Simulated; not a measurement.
# Li4Mn2Si2Br8, a composed functional: a self-consistent calculation at fixed positions

Program: an electronic-structure code (development build), plane waves with its own PAW datasets. The cell is a known structure type with other elements put in, at an estimated volume. It was generated, and needn't be a real material.

## Input

Lengths are in Å, energies in eV and positions fractional. Keys for the starting density, mixing and convergence are left out.

```yaml
crystal:
  lattice:
    - [8.204998, 0.0, 0.0]
    - [0.0, 6.976061, 0.0]
    - [0.0, 0.0, 6.457246]
  atoms:
    - { symbol: Li, position: [0.7503, 0.8312, 0.995] }
    - { symbol: Li, position: [0.7497, 0.1688, 0.495] }
    - { symbol: Li, position: [0.2497, 0.8312, 0.995] }
    - { symbol: Li, position: [0.2503, 0.1688, 0.495] }
    - { symbol: Mn, position: [0.5, 0.33172, 0.9968] }
    - { symbol: Mn, position: [0.0, 0.66828, 0.4968] }
    - { symbol: Si, position: [0.0, 0.3209, 0.9851] }
    - { symbol: Si, position: [0.5, 0.6791, 0.4851] }
    - { symbol: Br, position: [0.5, 0.6868, 0.1569] }
    - { symbol: Br, position: [0.0, 0.3132, 0.6569] }
    - { symbol: Br, position: [0.5, 0.3867, 0.5804] }
    - { symbol: Br, position: [0.0, 0.6133, 0.0804] }
    - { symbol: Br, position: [0.7887, 0.1799, 0.0979] }
    - { symbol: Br, position: [0.7113, 0.8201, 0.5979] }
    - { symbol: Br, position: [0.2113, 0.1799, 0.0979] }
    - { symbol: Br, position: [0.2887, 0.8201, 0.5979] }
kpoints:
  mp_grid: { grid: [3, 3, 3], shift: [0.5, 0.5, 0.5] }
magnetization:
  spin_polarized: false
scf:
  occupations: { method: methfessel_paxton, width: 0.2298 }
  lower_state_search: "off"
hamiltonian:
  pseudopotentials: { kind: paw }
  xc: { exchange: r2scan, correlation: pbesol }
basis:
  ecutwfc: 500
```

## Result

- Free energy: -32304.6458 eV per cell, -2019.0404 eV per atom (its zero depends on the PAW datasets)
- Energy extrapolated to zero smearing: -32304.6331 eV per cell
- Valence electrons: 106
- k-points at the start of the run: 8
- Spin: not polarised

Electrons near each atom are the smooth valence density's integral over a sphere (radii in Å: Li 1.40, Mn 1.40, Si 1.40, Br 1.40). The spheres may overlap, only waves up to 11 Å⁻¹ are summed, and the values aren't ionic charges.

| Atom | Electrons |
|---|---|
| Li 1 | 2.62 |
| Li 2 | 2.62 |
| Li 3 | 2.62 |
| Li 4 | 2.62 |
| Mn 5 | 14.10 |
| Mn 6 | 14.10 |
| Si 7 | 4.50 |
| Si 8 | 4.50 |
| Br 9 | 6.37 |
| Br 10 | 6.37 |
| Br 11 | 6.34 |
| Br 12 | 6.34 |
| Br 13 | 6.36 |
| Br 14 | 6.36 |
| Br 15 | 6.36 |
| Br 16 | 6.36 |

Long-wave Fourier components of the smooth valence density, as its integral over the cell times exp(-iG·r), in electrons:

| h k l | d, Å | Re | Im |
|---|---|---|---|
| 0 1 0 | 6.976 | -14.6 | 0.00 |
| 1 1 0 | 5.315 | 0.00 | 11.2 |
| 1 -1 0 | 5.315 | 0.00 | -11.2 |
| 1 0 1 | 5.074 | -14.1 | 0.62 |
| 1 0 -1 | 5.074 | -14.1 | -0.62 |
| 0 1 1 | 4.739 | 0.93 | -22.5 |
| 0 1 -1 | 4.739 | -0.93 | -22.5 |
| 1 1 1 | 4.104 | 7.83 | -0.57 |
| 1 1 -1 | 4.104 | 7.83 | 0.57 |
| 1 -1 1 | 4.104 | 7.83 | -0.57 |
| 1 -1 -1 | 4.104 | 7.83 | 0.57 |
| 2 0 0 | 4.103 | 22.3 | 0.00 |
| 2 1 0 | 3.536 | -29.9 | 0.00 |
| 2 -1 0 | 3.536 | -29.9 | 0.00 |

This state isn't known to be the ground state.
